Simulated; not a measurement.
# Se2Cr2, r2SCAN0: a self-consistent calculation at fixed positions

Program: an electronic-structure code (development build), plane waves with its own PAW datasets. The cell is strained, with displaced atoms. It was generated, and needn't be a real material.

## Input

Lengths are in Å, energies in eV and positions fractional. Keys for the starting density, mixing and convergence are left out.

```yaml
crystal:
  lattice:
    - [1.877881, 3.232362, -0.016221]
    - [-1.833878, 3.206957, 0.003006]
    - [-0.031251, -0.0124, 6.096541]
  atoms:
    - { symbol: Se, position: [0.295224, 0.336232, 0.221963] }
    - { symbol: Se, position: [0.698332, 0.681361, 0.784611] }
    - { symbol: Cr, position: [0.965067, 0.996233, 0.989726], spin: 3.0 }
    - { symbol: Cr, position: [0.038516, 0.99857, 0.559731], spin: -3.0 }
kpoints:
  mp_grid: { grid: [6, 6, 3], shift: [0, 0, 0] }
magnetization:
  spin_polarized: true
scf:
  occupations: { method: cold, width: 0.0953 }
hamiltonian:
  pseudopotentials: { kind: paw }
  xc: r2scan0
basis:
  ecutwfc: 500
```

## Result

- Free energy: -17719.3661 eV per cell, -4429.8415 eV per atom (its zero depends on the PAW datasets)
- Energy extrapolated to zero smearing: -17719.3661 eV per cell
- Valence electrons: 60
- k-points at the start of the run: 56
- Spin: collinear
- Total spin moment of the cell: about 0.0 μB

Electrons near each atom are the smooth valence density's integral over a sphere (radii in Å: Se 1.40, Cr 1.40). The spheres may overlap, only waves up to 11 Å⁻¹ are summed, and the values aren't ionic charges. The spin moments are the program's own, from other spheres that don't overlap.

| Atom | Electrons | Spin moment, μB |
|---|---|---|
| Se 1 | 15.24 | 0.00 |
| Se 2 | 15.54 | 0.01 |
| Cr 3 | 13.48 | 3.21 |
| Cr 4 | 13.00 | -3.46 |

Long-wave Fourier components of the smooth valence density, as the integral over the cell of the density times exp(-iG·r), in electrons:

| h k l | d, Å | Re | Im |
|---|---|---|---|
| 0 0 1 | 6.096 | 6.54 | 5.18 |
| 1 0 0 | 3.235 | 12.3 | -0.32 |
| 1 1 0 | 3.219 | 2.93 | 0.67 |
| 0 1 0 | 3.197 | 8.87 | 0.94 |
| 0 0 2 | 3.048 | -4.20 | -4.42 |
| 1 0 -1 | 2.870 | 18.6 | 0.89 |
| 1 1 -1 | 2.852 | -17.7 | 0.56 |
| 1 0 1 | 2.844 | -19.6 | 7.85 |
| 1 1 1 | 2.842 | 13.1 | 7.32 |
| 0 1 1 | 2.839 | -19.5 | 5.62 |
| 0 1 -1 | 2.823 | 17.0 | -4.38 |
| 1 0 -2 | 2.231 | 25.0 | 4.98 |
| 1 1 -2 | 2.218 | 20.3 | 4.67 |
| 0 1 2 | 2.214 | 14.3 | -4.04 |

This state isn't known to be the ground state.
